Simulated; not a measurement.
# HfRh, PBE with spin-orbit coupling: a self-consistent calculation at fixed positions

Program: an electronic-structure code (development build), plane waves with its own PAW datasets. The cell is a known structure type with other elements put in, at an estimated volume. It was generated, and needn't be a real material.

## Input

Lengths are in Å, energies in eV and positions fractional. Keys for the starting density, mixing and convergence are left out.

```yaml
crystal:
  lattice:
    - [3.17919, 0.0, 0.0]
    - [0.0, 3.17919, 0.0]
    - [0.0, 0.0, 3.17919]
  atoms:
    - { symbol: Hf, position: [0.0, 0.0, 0.0] }
    - { symbol: Rh, position: [0.5, 0.5, 0.5], spin: 1, spin_axis: [0.0, 0.0, 1.0] }
kpoints:
  mp_grid: { grid: [6, 6, 6], shift: [0.5, 0.5, 0.5] }
magnetization:
  noncollinear: true
  spin_orbit: true
scf:
  occupations: { method: fermi_dirac }
hamiltonian:
  pseudopotentials: { kind: paw_fr }
  xc: pbe
basis:
  ecutwfc: 420
```

## Result

- Free energy: -22146.1998 eV per cell, -11073.0999 eV per atom (its zero depends on the PAW datasets)
- Energy extrapolated to zero smearing: -22146.1585 eV per cell
- Valence electrons: 43
- k-points at the start of the run: 18
- Spin: spinor wavefunctions, with every site's spin moment under 0.01 μB

Electrons near each atom are the smooth valence density's integral over a sphere (radii in Å: Hf 1.40, Rh 1.40). The spheres may overlap, only waves up to 11 Å⁻¹ are summed, and the values aren't ionic charges.

| Atom | Electrons |
|---|---|
| Hf 1 | 24.24 |
| Rh 2 | 16.56 |

Long-wave Fourier components of the smooth valence density, as its integral over the cell times exp(-iG·r), in electrons:

| h k l | d, Å | Re | Im |
|---|---|---|---|
| 0 0 1 | 3.179 | 6.80 | 0.00 |
| 0 1 0 | 3.179 | 6.80 | 0.00 |
| 1 0 0 | 3.179 | 6.80 | 0.00 |
| 0 1 1 | 2.248 | 21.6 | 0.00 |
| 0 1 -1 | 2.248 | 21.6 | 0.00 |
| 1 0 1 | 2.248 | 21.6 | 0.00 |
| 1 0 -1 | 2.248 | 21.6 | 0.00 |
| 1 1 0 | 2.248 | 21.6 | 0.00 |
| 1 -1 0 | 2.248 | 21.6 | 0.00 |
| 1 1 1 | 1.835 | 5.21 | 0.00 |
| 1 1 -1 | 1.835 | 5.21 | 0.00 |
| 1 -1 1 | 1.835 | 5.21 | 0.00 |
| 1 -1 -1 | 1.835 | 5.21 | 0.00 |
| 0 0 2 | 1.590 | 13.0 | 0.00 |

This state isn't known to be the ground state.
